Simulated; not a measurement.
# Bi4Os4, PBEsol with spin-orbit coupling: a self-consistent calculation at fixed positions

Program: an electronic-structure code (development build), plane waves with its own PAW datasets. The cell is a known structure type with other elements put in, at an estimated volume. It was generated, and needn't be a real material.

## Input

Lengths are in Å, energies in eV and positions fractional. Keys for the starting density, mixing and convergence are left out.

```yaml
crystal:
  lattice:
    - [5.181929, 0.0, 0.0]
    - [0.0, 4.225035, 0.0]
    - [0.0, 0.0, 7.855851]
  atoms:
    - { symbol: Bi, position: [0.25, 0.5, 0.18132] }
    - { symbol: Bi, position: [0.75, 0.5, 0.81868] }
    - { symbol: Os, position: [0.25, 0.0, 0.41838], spin: 2, spin_axis: [0.0, 0.0, 1.0] }
    - { symbol: Os, position: [0.75, 0.0, 0.58162], spin: 2, spin_axis: [0.0, 0.0, 1.0] }
    - { symbol: Bi, position: [0.25, 0.0, 0.75927] }
    - { symbol: Bi, position: [0.75, 0.0, 0.24073] }
    - { symbol: Os, position: [0.0, 0.5, 0.5], spin: 2, spin_axis: [0.0, 0.0, 1.0] }
    - { symbol: Os, position: [0.5, 0.5, 0.5], spin: 2, spin_axis: [0.0, 0.0, 1.0] }
kpoints:
  mp_grid: { grid: [4, 4, 3], shift: [0.5, 0.5, 0.5] }
magnetization:
  noncollinear: true
  spin_orbit: true
scf:
  occupations: { method: fermi_dirac }
hamiltonian:
  pseudopotentials: { kind: paw_fr }
  xc: pbesol
basis:
  ecutwfc: 420
```

## Result

- Free energy: -94244.2025 eV per cell, -11780.5253 eV per atom (its zero depends on the PAW datasets)
- Energy extrapolated to zero smearing: -94244.0597 eV per cell
- Valence electrons: 124
- k-points at the start of the run: 8
- Spin: spinor wavefunctions, with every site's spin moment under 0.01 μB

Electrons near each atom are the smooth valence density's integral over a sphere (radii in Å: Bi 1.40, Os 1.40). The spheres may overlap, only waves up to 11 Å⁻¹ are summed, and the values aren't ionic charges.

| Atom | Electrons |
|---|---|
| Bi 1 | 13.03 |
| Bi 2 | 13.03 |
| Os 3 | 15.29 |
| Os 4 | 15.29 |
| Bi 5 | 12.94 |
| Bi 6 | 12.94 |
| Os 7 | 15.30 |
| Os 8 | 15.30 |

Long-wave Fourier components of the smooth valence density, as its integral over the cell times exp(-iG·r), in electrons:

| h k l | d, Å | Re | Im |
|---|---|---|---|
| 0 0 1 | 7.856 | -41.9 | 0.00 |
| 1 0 1 | 4.326 | -9.92 | 0.00 |
| 1 0 -1 | 4.326 | 9.92 | 0.00 |
| 0 1 0 | 4.225 | -0.03 | 0.00 |
| 0 0 2 | 3.928 | 1.49 | 0.00 |
| 0 1 1 | 3.721 | -4.20 | 0.00 |
| 0 1 -1 | 3.721 | -4.20 | 0.00 |
| 1 0 2 | 3.130 | 5.50 | 0.00 |
| 1 0 -2 | 3.130 | -5.50 | 0.00 |
| 1 1 1 | 3.022 | 21.3 | 0.00 |
| 1 1 -1 | 3.022 | -21.3 | 0.00 |
| 1 -1 1 | 3.022 | 21.3 | 0.00 |
| 1 -1 -1 | 3.022 | -21.3 | 0.00 |
| 0 1 2 | 2.877 | -13.5 | 0.00 |

This state isn't known to be the ground state.
